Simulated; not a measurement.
# F6FeRb2Sr, r2SCAN: a self-consistent calculation at fixed positions

Program: an electronic-structure code (development build), plane waves with its own PAW datasets. The cell is a known structure type with other elements put in, at an estimated volume. It was generated, and needn't be a real material.

## Input

Lengths are in Å, energies in eV and positions fractional. Keys for the starting density, mixing and convergence are left out.

```yaml
crystal:
  lattice:
    - [0.0, 6.01323974, 0.0]
    - [6.01323974, 0.0, 0.0]
    - [3.00661937, 3.00661937, -4.40191502]
  atoms:
    - { symbol: F, position: [0.231, 0.231, 0.538] }
    - { symbol: F, position: [0.769, 0.769, 0.462] }
    - { symbol: Fe, position: [0.0, 0.0, 0.0] }
    - { symbol: Rb, position: [0.75, 0.25, 0.5] }
    - { symbol: Rb, position: [0.25, 0.75, 0.5] }
    - { symbol: F, position: [0.221, 0.221, 0.0] }
    - { symbol: F, position: [0.221, 0.779, 0.0] }
    - { symbol: F, position: [0.779, 0.779, 0.0] }
    - { symbol: F, position: [0.779, 0.221, 0.0] }
    - { symbol: Sr, position: [0.5, 0.5, 0.0] }
kpoints:
  mp_grid: { grid: [4, 4, 4], shift: [0.0, 0.0, 0.0] }
magnetization:
  spin_polarized: false
scf:
  occupations: { method: tetrahedron }
  lower_state_search: "off"
hamiltonian:
  pseudopotentials: { kind: paw }
  xc: r2scan
basis:
  ecutwfc: 500
```

## Result

- Free energy: -19467.9679 eV per cell, -1946.7968 eV per atom (its zero depends on the PAW datasets)
- Valence electrons: 86
- k-points at the start of the run: 13
- Spin: not polarised

Electrons near each atom are the smooth valence density's integral over a sphere (radii in Å: F 0.96, Fe 1.40, Rb 1.40, Sr 1.40). The spheres may overlap, only waves up to 11 Å⁻¹ are summed, and the values aren't ionic charges.

| Atom | Electrons |
|---|---|
| F 1 | 6.74 |
| F 2 | 6.74 |
| Fe 3 | 16.62 |
| Rb 4 | 7.47 |
| Rb 5 | 7.47 |
| F 6 | 6.78 |
| F 7 | 6.78 |
| F 8 | 6.78 |
| F 9 | 6.78 |
| Sr 10 | 8.14 |

Long-wave Fourier components of the smooth valence density, as its integral over the cell times exp(-iG·r), in electrons:

| h k l | d, Å | Re | Im |
|---|---|---|---|
| 0 1 0 | 4.965 | 13.0 | 0.00 |
| 0 1 1 | 4.965 | 13.0 | 0.00 |
| 1 0 0 | 4.965 | 13.0 | 0.00 |
| 1 0 1 | 4.965 | 13.0 | 0.00 |
| 0 0 1 | 4.402 | 21.0 | 0.00 |
| 1 1 1 | 4.252 | 21.4 | 0.00 |
| 1 -1 0 | 4.252 | 21.4 | 0.00 |
| 1 1 2 | 3.058 | 14.6 | 0.00 |
| 1 -1 1 | 3.058 | 14.6 | 0.00 |
| 1 -1 -1 | 3.058 | 14.6 | 0.00 |
| 1 1 0 | 3.058 | 14.6 | 0.00 |
| 0 2 1 | 3.007 | 14.8 | 0.00 |
| 2 0 1 | 3.007 | 14.8 | 0.00 |
| 0 1 2 | 2.637 | 6.71 | 0.00 |

This state isn't known to be the ground state.
